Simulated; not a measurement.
# IrV2Li, a composed functional: a self-consistent calculation at fixed positions

Program: an electronic-structure code (development build), plane waves with its own PAW datasets. The cell is a known structure type with other elements put in, then strained and with its atoms displaced. It was generated, and needn't be a real material.

## Input

Lengths are in Å, energies in eV and positions fractional. Keys for the starting density, mixing and convergence are left out.

```yaml
crystal:
  lattice:
    - [0.04202, 3.010126, 2.992168]
    - [3.017334, 0.003756, 3.030431]
    - [2.993992, 3.025047, 0.027099]
  atoms:
    - { symbol: Ir, position: [0.480283, 0.504853, 0.506225] }
    - { symbol: V, position: [0.214759, 0.264575, 0.255471] }
    - { symbol: V, position: [0.754631, 0.74567, 0.746781] }
    - { symbol: Li, position: [0.011585, 0.99952, 0.984934] }
kpoints:
  mp_grid: { grid: [5, 5, 5], shift: [0.5, 0.0, 0.0] }
magnetization:
  spin_polarized: false
scf:
  occupations: { method: cold, width: 0.0113 }
  lower_state_search: "off"
hamiltonian:
  pseudopotentials: { kind: paw }
  xc: { exchange: r2scan, correlation: pbesol }
basis:
  ecutwfc: 500
```

## Result

- Free energy: -18008.8218 eV per cell, -4502.2055 eV per atom (its zero depends on the PAW datasets)
- Energy extrapolated to zero smearing: -18008.8217 eV per cell
- Valence electrons: 46
- k-points at the start of the run: 63
- Spin: not polarised

Electrons near each atom are the smooth valence density's integral over a sphere (radii in Å: Ir 1.40, V 1.40, Li 1.40). The spheres may overlap, only waves up to 11 Å⁻¹ are summed, and the values aren't ionic charges.

| Atom | Electrons |
|---|---|
| Ir 1 | 16.23 |
| V 2 | 12.30 |
| V 3 | 12.31 |
| Li 4 | 3.31 |

Long-wave Fourier components of the smooth valence density, as its integral over the cell times exp(-iG·r), in electrons:

| h k l | d, Å | Re | Im |
|---|---|---|---|
| 1 1 1 | 3.491 | -10.0 | -0.61 |
| 0 1 0 | 3.486 | -10.4 | 0.39 |
| 0 0 1 | 3.449 | -9.73 | 0.65 |
| 1 0 0 | 3.426 | -6.79 | -1.32 |
| 1 0 1 | 3.016 | -4.69 | -0.59 |
| 1 1 0 | 2.997 | -4.75 | -0.27 |
| 0 1 1 | 2.984 | -4.73 | 0.14 |
| 1 2 1 | 2.138 | 20.0 | 0.49 |
| 0 1 -1 | 2.130 | 19.9 | -0.39 |
| 1 1 2 | 2.128 | 19.9 | 0.88 |
| 2 1 1 | 2.122 | 19.4 | 2.84 |
| 1 -1 0 | 2.115 | 19.3 | 2.34 |
| 1 0 -1 | 2.092 | 19.1 | 1.94 |
| 2 1 2 | 1.821 | -1.77 | -0.37 |

This state isn't known to be the ground state.
